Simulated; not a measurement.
# La2Cu2Si2, a composed functional: a self-consistent calculation at fixed positions

Program: an electronic-structure code (development build), plane waves with its own PAW datasets. The cell is strained, with displaced atoms. It was generated, and needn't be a real material.

## Input

Lengths are in Å, energies in eV and positions fractional. Keys for the starting density, mixing and convergence are left out.

```yaml
crystal:
  lattice:
    - [4.223876, 0.065931, 0.043253]
    - [-2.05484, 3.559975, -0.022892]
    - [0.082693, -0.002795, 8.262069]
  atoms:
    - { symbol: La, position: [0.020092, 0.03095, 0.00107] }
    - { symbol: La, position: [0.989459, 0.957405, 0.504771] }
    - { symbol: Cu, position: [0.35188, 0.715599, 0.251038] }
    - { symbol: Cu, position: [0.600243, 0.320342, 0.75818] }
    - { symbol: Si, position: [0.33559, 0.68285, 0.751665] }
    - { symbol: Si, position: [0.661136, 0.355502, 0.25876] }
kpoints:
  mp_grid: { grid: [5, 5, 2], shift: [0.0, 0.5, 0.0] }
magnetization:
  spin_polarized: false
scf:
  occupations: { method: fermi_dirac, width: 0.0275 }
  lower_state_search: "off"
hamiltonian:
  pseudopotentials: { kind: paw }
  xc: { exchange: r2scan, correlation: pbe }
basis:
  ecutwfc: 500
```

## Result

- Free energy: -27071.1153 eV per cell, -4511.8526 eV per atom (its zero depends on the PAW datasets)
- Energy extrapolated to zero smearing: -27071.1136 eV per cell
- Valence electrons: 68
- k-points at the start of the run: 26
- Spin: not polarised

Electrons near each atom are the smooth valence density's integral over a sphere (radii in Å: La 1.40, Cu 1.40, Si 1.40). The spheres may overlap, only waves up to 11 Å⁻¹ are summed, and the values aren't ionic charges.

| Atom | Electrons |
|---|---|
| La 1 | 8.21 |
| La 2 | 8.21 |
| Cu 3 | 18.77 |
| Cu 4 | 18.83 |
| Si 5 | 3.57 |
| Si 6 | 3.52 |

Long-wave Fourier components of the smooth valence density, as the integral over the cell of the density times exp(-iG·r), in electrons:

| h k l | d, Å | Re | Im |
|---|---|---|---|
| 0 0 1 | 8.261 | 0.67 | 0.20 |
| 0 0 2 | 4.130 | -24.8 | 1.74 |
| 1 0 0 | 3.691 | -13.5 | -3.74 |
| 0 1 0 | 3.592 | -1.71 | 1.76 |
| 1 -1 0 | 3.591 | -4.49 | -4.50 |
| 1 0 1 | 3.391 | -19.2 | -3.55 |
| 1 0 -1 | 3.349 | 18.0 | 2.62 |
| 1 -1 1 | 3.315 | 23.8 | 7.40 |
| 0 1 -1 | 3.295 | -26.2 | -0.01 |
| 0 1 1 | 3.292 | 25.8 | -5.67 |
| 1 -1 -1 | 3.272 | -23.8 | -6.40 |
| 1 0 2 | 2.776 | 26.6 | 1.30 |
| 0 0 3 | 2.754 | -1.77 | 0.38 |
| 1 -1 2 | 2.734 | 20.4 | 2.13 |

This state isn't known to be the ground state.
